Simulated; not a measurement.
# SrCl2, Hartree-Fock: a self-consistent calculation at fixed positions

Program: an electronic-structure code (development build), plane waves with its own PAW datasets. The cell is a known structure type with other elements put in, then strained and with its atoms displaced. It was generated, and needn't be a real material.

## Input

Lengths are in Å, energies in eV and positions fractional. Keys for the starting density, mixing and convergence are left out.

```yaml
crystal:
  lattice:
    - [-0.034786, 3.299341, 3.32356]
    - [3.319024, -0.017921, 3.306695]
    - [3.320333, 3.283785, -0.01923]
  atoms:
    - { symbol: Sr, position: [0.010946, 0.029916, 0.99331] }
    - { symbol: Cl, position: [0.237839, 0.24739, 0.342876] }
    - { symbol: Cl, position: [0.714982, 0.768944, 0.698718] }
kpoints:
  mp_grid: { grid: [3, 3, 3], shift: [0, 0, 0] }
magnetization:
  spin_polarized: false
scf:
  occupations: { method: fermi_dirac, width: 0.1095 }
hamiltonian:
  pseudopotentials: { kind: paw }
  xc: hf
basis:
  ecutwfc: 420
```

## Result

The hybrid ran on the mesh above. Its free energy and density were then corrected to a 5×5×5 mesh, by adding the change that a PBE run showed between the two meshes.

- Free energy: -5639.3823 eV per cell, -1879.7941 eV per atom (its zero depends on the PAW datasets)
- Valence electrons: 24
- k-points at the start of the run: 14
- Spin: not polarised

Electrons near each atom are the smooth valence density's integral over a sphere (radii in Å: Sr 1.40, Cl 1.28). The spheres may overlap, only waves up to 11 Å⁻¹ are summed, and the values aren't ionic charges.

| Atom | Electrons |
|---|---|
| Sr 1 | 8.08 |
| Cl 2 | 6.44 |
| Cl 3 | 6.42 |

Long-wave Fourier components of the smooth valence density, as its integral over the cell times exp(-iG·r), in electrons:

| h k l | d, Å | Re | Im |
|---|---|---|---|
| 1 0 0 | 3.860 | 5.25 | -0.50 |
| 0 0 1 | 3.836 | 1.78 | 0.78 |
| 0 1 0 | 3.834 | 6.42 | -1.13 |
| 1 1 1 | 3.807 | 9.88 | -1.39 |
| 0 1 1 | 3.337 | -2.41 | 0.64 |
| 1 1 0 | 3.325 | -3.19 | -2.14 |
| 1 0 1 | 3.300 | -1.96 | -0.26 |
| 1 0 -1 | 2.368 | 7.36 | 0.84 |
| 1 -1 0 | 2.358 | 7.73 | 1.29 |
| 0 1 -1 | 2.343 | 7.04 | -0.40 |
| 1 2 1 | 2.342 | 7.17 | -1.65 |
| 2 1 1 | 2.341 | 7.02 | -0.48 |
| 1 1 2 | 2.335 | 5.92 | -1.02 |
| 1 -1 -1 | 2.021 | 1.46 | -0.11 |

This state isn't known to be the ground state.
